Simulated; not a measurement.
# Cu2La, a composed functional: a self-consistent calculation at fixed positions

Program: an electronic-structure code (development build), plane waves with its own PAW datasets. The cell matches entry 2310318 of the Crystallography Open Database, at 0.962 times its volume per atom.

## Input

Lengths are in Å, energies in eV and positions fractional. Keys for the starting density, mixing and convergence are left out.

```yaml
crystal:
  lattice:
    - [4.28983405, 0.0, 0.0]
    - [-2.14491703, 3.71510882, 0.0]
    - [0.0, 0.0, 3.75779987]
  atoms:
    - { symbol: Cu, position: [0.3333, 0.6667, 0.5] }
    - { symbol: Cu, position: [0.6666, 0.3333, 0.5] }
    - { symbol: La, position: [0.0, 0.0, 0.0] }
kpoints:
  mp_grid: { grid: [5, 5, 5], shift: [0.0, 0.0, 0.5] }
magnetization:
  spin_polarized: false
scf:
  occupations: { method: fermi_dirac }
  lower_state_search: "off"
hamiltonian:
  pseudopotentials: { kind: paw }
  xc: { exchange: b88, correlation: pbe }
basis:
  ecutwfc: 420
```

## Result

- Free energy: -19542.9952 eV per cell, -6514.3317 eV per atom (its zero depends on the PAW datasets)
- Energy extrapolated to zero smearing: -19542.9664 eV per cell
- Valence electrons: 49
- k-points at the start of the run: 27
- Spin: not polarised

Electrons near each atom are the smooth valence density's integral over a sphere (radii in Å: Cu 1.40, La 1.40). The spheres may overlap, only waves up to 11 Å⁻¹ are summed, and the values aren't ionic charges.

| Atom | Electrons |
|---|---|
| Cu 1 | 18.58 |
| Cu 2 | 18.58 |
| La 3 | 8.21 |

Long-wave Fourier components of the smooth valence density, as its integral over the cell times exp(-iG·r), in electrons:

| h k l | d, Å | Re | Im |
|---|---|---|---|
| 0 0 1 | 3.758 | -26.3 | 0.00 |
| 0 1 0 | 3.715 | -10.4 | 0.00 |
| 1 0 0 | 3.715 | -10.4 | 0.00 |
| 1 -1 0 | 3.715 | -10.4 | 0.00 |
| 0 1 1 | 2.642 | 16.8 | 0.00 |
| 0 1 -1 | 2.642 | 16.8 | 0.00 |
| 1 0 1 | 2.642 | 16.8 | 0.00 |
| 1 0 -1 | 2.642 | 16.8 | 0.00 |
| 1 -1 1 | 2.642 | 16.8 | 0.00 |
| 1 -1 -1 | 2.642 | 16.8 | 0.00 |
| 1 1 0 | 2.145 | 25.7 | 0.01 |
| 1 -2 0 | 2.145 | 25.7 | 0.01 |
| 2 -1 0 | 2.145 | 25.7 | 0.01 |
| 0 0 2 | 1.879 | 22.6 | 0.00 |

This state isn't known to be the ground state.
